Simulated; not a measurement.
# Re4Si4, PBE: a self-consistent calculation at fixed positions

Program: an electronic-structure code (development build), plane waves with its own PAW datasets. The cell is strained, with displaced atoms. It was generated, and needn't be a real material.

## Input

Lengths are in Å, energies in eV and positions fractional. Keys for the starting density, mixing and convergence are left out.

```yaml
crystal:
  lattice:
    - [4.659876, -0.049822, 0.02243]
    - [-0.049822, 4.626434, 0.030672]
    - [0.02243, 0.030672, 4.716704]
  atoms:
    - { symbol: Re, position: [0.166625, 0.130091, 0.108025] }
    - { symbol: Re, position: [0.401411, 0.871726, 0.601056] }
    - { symbol: Re, position: [0.683433, 0.41609, 0.827996] }
    - { symbol: Re, position: [0.868189, 0.672763, 0.356225] }
    - { symbol: Si, position: [0.814651, 0.834928, 0.849091] }
    - { symbol: Si, position: [0.595689, 0.206979, 0.353742] }
    - { symbol: Si, position: [0.337583, 0.702138, 0.142443] }
    - { symbol: Si, position: [0.143583, 0.294718, 0.684465] }
kpoints:
  mp_grid: { grid: [4, 4, 4], shift: [0.0, 0.0, 0.0] }
magnetization:
  spin_polarized: false
scf:
  occupations: { method: fermi_dirac }
  lower_state_search: "off"
hamiltonian:
  pseudopotentials: { kind: paw }
  xc: pbe
basis:
  ecutwfc: 420
```

## Result

- Free energy: -46011.4878 eV per cell, -5751.4360 eV per atom (its zero depends on the PAW datasets)
- Energy extrapolated to zero smearing: -46011.4222 eV per cell
- Valence electrons: 76
- k-points at the start of the run: 36
- Spin: not polarised

Electrons near each atom are the smooth valence density's integral over a sphere (radii in Å: Re 1.40, Si 1.40). The spheres may overlap, only waves up to 11 Å⁻¹ are summed, and the values aren't ionic charges.

| Atom | Electrons |
|---|---|
| Re 1 | 14.49 |
| Re 2 | 14.57 |
| Re 3 | 14.49 |
| Re 4 | 14.16 |
| Si 5 | 5.02 |
| Si 6 | 4.58 |
| Si 7 | 4.58 |
| Si 8 | 4.54 |

Long-wave Fourier components of the smooth valence density, as the integral over the cell of the density times exp(-iG·r), in electrons:

| h k l | d, Å | Re | Im |
|---|---|---|---|
| 0 0 1 | 4.716 | -1.52 | 1.14 |
| 1 0 0 | 4.659 | -1.34 | 1.98 |
| 0 1 0 | 4.625 | 1.07 | 4.06 |
| 1 0 1 | 3.331 | -0.04 | -14.9 |
| 0 1 1 | 3.324 | 1.32 | -18.4 |
| 1 -1 0 | 3.318 | 2.21 | -16.7 |
| 1 0 -1 | 3.298 | 8.65 | 10.4 |
| 0 1 -1 | 3.281 | -3.77 | -11.1 |
| 1 1 0 | 3.248 | -5.76 | -19.1 |
| 1 -1 -1 | 2.717 | 11.4 | 8.28 |
| 1 -1 1 | 2.711 | 8.47 | -10.5 |
| 1 1 1 | 2.695 | 12.1 | 6.61 |
| 1 1 -1 | 2.655 | 1.25 | -12.3 |
| 0 0 2 | 2.358 | -2.29 | -0.64 |

This state isn't known to be the ground state.
